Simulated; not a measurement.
# BaAlGeH, r2SCAN: a self-consistent calculation at fixed positions

Program: an electronic-structure code (development build), plane waves with its own PAW datasets. The cell is strained, with displaced atoms. It was generated, and needn't be a real material.

## Input

Lengths are in Å, energies in eV and positions fractional. Keys for the starting density, mixing and convergence are left out.

```yaml
crystal:
  lattice:
    - [2.153387, 3.76272, 0.014828]
    - [-2.16879, 3.771613, -0.083408]
    - [0.117933, -0.047534, 5.236258]
  atoms:
    - { symbol: Ba, position: [0.000395, 0.033517, 0.015052] }
    - { symbol: Al, position: [0.685002, 0.691924, 0.55177] }
    - { symbol: Ge, position: [0.392047, 0.352842, 0.492169] }
    - { symbol: H, position: [0.601402, 0.72625, 0.852634] }
kpoints:
  mp_grid: { grid: [5, 5, 4], shift: [0.5, 0.5, 0.0] }
magnetization:
  spin_polarized: false
scf:
  occupations: { method: fermi_dirac }
  lower_state_search: "off"
hamiltonian:
  pseudopotentials: { kind: paw }
  xc: r2scan
basis:
  ecutwfc: 500
```

## Result

- Free energy: -10825.8831 eV per cell, -2706.4708 eV per atom (its zero depends on the PAW datasets)
- Energy extrapolated to zero smearing: -10825.8827 eV per cell
- Valence electrons: 28
- k-points at the start of the run: 51
- Spin: not polarised

Electrons near each atom are the smooth valence density's integral over a sphere (radii in Å: Ba 1.40, Al 1.40, Ge 1.40, H 0.66). The spheres may overlap, only waves up to 11 Å⁻¹ are summed, and the values aren't ionic charges.

| Atom | Electrons |
|---|---|
| Ba 1 | 7.40 |
| Al 2 | 2.32 |
| Ge 3 | 13.12 |
| H 4 | 0.74 |

Long-wave Fourier components of the smooth valence density, as its integral over the cell times exp(-iG·r), in electrons:

| h k l | d, Å | Re | Im |
|---|---|---|---|
| 0 0 1 | 5.232 | -6.72 | 0.06 |
| 1 1 0 | 3.767 | 3.21 | 8.55 |
| 0 1 0 | 3.752 | -2.41 | -8.01 |
| 1 0 0 | 3.741 | -4.87 | -5.49 |
| 0 1 -1 | 3.121 | 11.0 | 7.36 |
| 1 0 1 | 3.087 | 10.2 | 5.46 |
| 1 1 -1 | 3.083 | 2.84 | -9.94 |
| 1 1 1 | 3.031 | 4.89 | -11.3 |
| 1 0 -1 | 3.001 | 11.6 | 6.44 |
| 0 1 1 | 2.982 | 7.97 | 6.89 |
| 0 0 2 | 2.616 | 11.2 | 0.99 |
| 0 1 -2 | 2.196 | -3.13 | -5.86 |
| 1 0 2 | 2.175 | -4.29 | -6.21 |
| 1 2 0 | 2.174 | 8.05 | -5.19 |

This state isn't known to be the ground state.
